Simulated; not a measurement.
# Nd2Cu2O2S2, PBE: a self-consistent calculation at fixed positions

Program: an electronic-structure code (development build), plane waves with its own PAW datasets. The cell is strained, with displaced atoms. It was generated, and needn't be a real material.

## Input

Lengths are in Å, energies in eV and positions fractional. Keys for the starting density, mixing and convergence are left out.

```yaml
crystal:
  lattice:
    - [4.022928, -0.03319, -0.007318]
    - [-0.03319, 4.048097, 0.007051]
    - [-0.015735, 0.015162, 8.621845]
  atoms:
    - { symbol: Nd, position: [0.2391, 0.242656, 0.145649] }
    - { symbol: Nd, position: [0.749128, 0.751569, 0.850156] }
    - { symbol: Cu, position: [0.258745, 0.761442, 0.490394] }
    - { symbol: Cu, position: [0.762035, 0.23221, 0.5136] }
    - { symbol: O, position: [0.256495, 0.740241, 0.996144] }
    - { symbol: O, position: [0.735229, 0.224858, 0.003528] }
    - { symbol: S, position: [0.258929, 0.25901, 0.659781] }
    - { symbol: S, position: [0.762735, 0.746005, 0.32779] }
kpoints:
  mp_grid: { grid: [5, 5, 2], shift: [0.5, 0.5, 0.5] }
magnetization:
  spin_polarized: false
scf:
  occupations: { method: fermi_dirac }
  lower_state_search: "off"
hamiltonian:
  pseudopotentials: { kind: paw }
  xc: pbe
basis:
  ecutwfc: 420
```

## Result

- Free energy: -30858.3470 eV per cell, -3857.2934 eV per atom (its zero depends on the PAW datasets)
- Energy extrapolated to zero smearing: -30857.7178 eV per cell
- Valence electrons: 90
- k-points at the start of the run: 25
- Spin: not polarised

Electrons near each atom are the smooth valence density's integral over a sphere (radii in Å: Nd 1.40, Cu 1.40, O 0.95, S 1.32). The spheres may overlap, only waves up to 11 Å⁻¹ are summed, and the values aren't ionic charges.

| Atom | Electrons |
|---|---|
| Nd 1 | 11.53 |
| Nd 2 | 11.52 |
| Cu 3 | 18.42 |
| Cu 4 | 18.44 |
| O 5 | 5.66 |
| O 6 | 5.66 |
| S 7 | 5.38 |
| S 8 | 5.34 |

Long-wave Fourier components of the smooth valence density, as its integral over the cell times exp(-iG·r), in electrons:

| h k l | d, Å | Re | Im |
|---|---|---|---|
| 0 0 1 | 8.622 | -15.3 | 0.44 |
| 0 0 2 | 4.311 | 34.1 | -1.25 |
| 0 1 0 | 4.048 | 3.67 | 0.15 |
| 1 0 0 | 4.022 | 0.29 | -0.01 |
| 0 1 1 | 3.669 | -6.86 | -0.25 |
| 0 1 -1 | 3.659 | 2.90 | 0.30 |
| 1 0 -1 | 3.650 | 8.24 | 0.84 |
| 1 0 1 | 3.640 | -9.65 | -0.64 |
| 0 1 2 | 2.956 | -18.3 | -0.82 |
| 1 0 -2 | 2.946 | 11.6 | -0.38 |
| 0 1 -2 | 2.946 | 24.4 | -0.11 |
| 1 0 2 | 2.936 | -12.4 | -1.24 |
| 1 -1 0 | 2.877 | -19.8 | 3.14 |
| 0 0 3 | 2.874 | -25.9 | 1.21 |

This state isn't known to be the ground state.
